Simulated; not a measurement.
# Rh3Ho3Sn3, PBE: a self-consistent calculation at fixed positions

Program: an electronic-structure code (development build), plane waves with its own PAW datasets. The cell is a known structure type with other elements put in, then strained and with its atoms displaced. It was generated, and needn't be a real material.

## Input

Lengths are in Å, energies in eV and positions fractional. Keys for the starting density, mixing and convergence are left out.

```yaml
crystal:
  lattice:
    - [7.58594, 0.066452, 0.038498]
    - [-3.735421, 6.686421, -0.03709]
    - [0.019873, -0.010634, 3.917463]
  atoms:
    - { symbol: Rh, position: [0.295587, 0.664461, 0.032878] }
    - { symbol: Rh, position: [0.682856, 0.324185, 0.992581] }
    - { symbol: Ho, position: [0.411566, 0.997392, 0.601606] }
    - { symbol: Ho, position: [0.631925, 0.626599, 0.55926] }
    - { symbol: Ho, position: [0.001445, 0.420981, 0.564227] }
    - { symbol: Sn, position: [0.741541, 0.010463, 0.952757] }
    - { symbol: Sn, position: [0.299405, 0.285294, 0.065912] }
    - { symbol: Sn, position: [0.998525, 0.739204, 0.10623] }
    - { symbol: Rh, position: [0.992758, 0.007314, 0.511647] }
kpoints:
  mp_grid: { grid: [3, 3, 5], shift: [0.0, 0.0, 0.0] }
magnetization:
  spin_polarized: false
scf:
  occupations: { method: methfessel_paxton, width: 0.1568 }
  lower_state_search: "off"
hamiltonian:
  pseudopotentials: { kind: paw }
  xc: pbe
basis:
  ecutwfc: 420
```

## Result

- Free energy: -71236.4878 eV per cell, -7915.1653 eV per atom (its zero depends on the PAW datasets)
- Energy extrapolated to zero smearing: -71236.4188 eV per cell
- Valence electrons: 156
- k-points at the start of the run: 23
- Spin: not polarised

Electrons near each atom are the smooth valence density's integral over a sphere (radii in Å: Rh 1.40, Ho 1.40, Sn 1.40). The spheres may overlap, only waves up to 11 Å⁻¹ are summed, and the values aren't ionic charges.

| Atom | Electrons |
|---|---|
| Rh 1 | 16.26 |
| Rh 2 | 16.29 |
| Ho 3 | 19.02 |
| Ho 4 | 18.98 |
| Ho 5 | 19.05 |
| Sn 6 | 12.44 |
| Sn 7 | 12.24 |
| Sn 8 | 12.43 |
| Rh 9 | 16.30 |

Long-wave Fourier components of the smooth valence density, as its integral over the cell times exp(-iG·r), in electrons:

| h k l | d, Å | Re | Im |
|---|---|---|---|
| 0 1 0 | 6.719 | -1.61 | 3.03 |
| 1 0 0 | 6.655 | 2.73 | 4.45 |
| 1 -1 0 | 6.557 | -8.63 | -1.57 |
| 0 0 1 | 3.917 | -3.01 | 13.1 |
| 1 1 0 | 3.886 | 0.91 | -4.28 |
| 1 -2 0 | 3.828 | 8.29 | -9.66 |
| 2 -1 0 | 3.792 | 5.77 | 17.2 |
| 0 1 -1 | 3.392 | -10.7 | -10.8 |
| 1 0 1 | 3.385 | -18.2 | -12.4 |
| 1 -1 1 | 3.380 | -16.6 | -9.67 |
| 0 1 1 | 3.376 | -3.44 | 0.45 |
| 1 0 -1 | 3.367 | -1.88 | 4.77 |
| 0 2 0 | 3.359 | 13.3 | -2.38 |
| 1 -1 -1 | 3.346 | -7.52 | 7.60 |

This state isn't known to be the ground state.
